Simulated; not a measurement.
# VCa2Li, PBEsol +U: a self-consistent calculation at fixed positions

Program: an electronic-structure code (development build), plane waves with its own PAW datasets. The cell is disordered. It was generated, and needn't be a real material.

## Input

Lengths are in Å, energies in eV and positions fractional. Keys for the starting density, mixing and convergence are left out.

```yaml
crystal:
  lattice:
    - [4.420365, 0.10047, 1.054213]
    - [0.916042, 3.664773, -0.639124]
    - [0.186228, 0.099027, 4.532261]
  atoms:
    - { symbol: V, position: [0.451779, 0.853519, 0.863511] }
    - { symbol: Ca, position: [0.901172, 0.195479, 0.621277] }
    - { symbol: Ca, position: [0.911419, 0.667396, 0.134593] }
    - { symbol: Li, position: [0.355835, 0.590069, 0.387976] }
kpoints:
  mp_grid: { grid: [4, 5, 4], shift: [0.5, 0.5, 0.5] }
magnetization:
  spin_polarized: true
scf:
  occupations: { method: gaussian, width: 0.0175 }
hamiltonian:
  pseudopotentials: { kind: paw }
  xc: pbesol
  hubbard:
    projectors: all-electron-ortho-atomic
    sites: [{ species: V, l: d, u_eff: 4.44 }]
basis:
  ecutwfc: 420
```

## Result

- Free energy: -6668.4924 eV per cell, -1667.1231 eV per atom (its zero depends on the PAW datasets)
- Energy extrapolated to zero smearing: -6668.4923 eV per cell
- Valence electrons: 36
- k-points at the start of the run: 40
- Spin: collinear
- Total spin moment of the cell: about 4.6 μB

Electrons near each atom are the smooth valence density's integral over a sphere (radii in Å: V 1.40, Ca 1.40, Li 1.40). The spheres may overlap, only waves up to 11 Å⁻¹ are summed, and the values aren't ionic charges. The spin moments are the program's own, from other spheres that don't overlap.

| Atom | Electrons | Spin moment, μB |
|---|---|---|
| V 1 | 12.21 | 2.98 |
| Ca 2 | 8.82 | 0.10 |
| Ca 3 | 8.85 | 0.10 |
| Li 4 | 3.08 | 0.05 |

Eigenvalues of the Hubbard occupation matrices (spin up; spin down):

- V 1 3d: 0.75 0.82 0.84 0.90 0.92; 0.01 0.01 0.02 0.04 0.05

Long-wave Fourier components of the smooth valence density, as its integral over the cell times exp(-iG·r), in electrons:

| h k l | d, Å | Re | Im |
|---|---|---|---|
| 0 0 1 | 4.271 | 4.57 | 5.95 |
| 1 0 0 | 4.218 | 0.67 | 3.11 |
| 0 1 0 | 3.661 | 2.98 | 8.31 |
| 1 0 1 | 3.617 | -4.11 | -7.54 |
| 1 1 0 | 3.218 | -1.54 | -8.21 |
| 0 1 -1 | 3.116 | -1.52 | 2.54 |
| 1 1 1 | 2.642 | 0.76 | 1.59 |
| 1 0 -1 | 2.621 | -4.86 | 4.31 |
| 0 1 1 | 2.533 | 3.54 | 16.2 |
| 1 -1 1 | 2.509 | -11.8 | -10.5 |
| 1 1 -1 | 2.504 | -17.4 | -4.39 |
| 1 -1 0 | 2.462 | -6.76 | 5.51 |
| 1 0 2 | 2.202 | 8.11 | -13.9 |
| 2 0 1 | 2.180 | 2.20 | 4.59 |

This state isn't known to be the ground state.
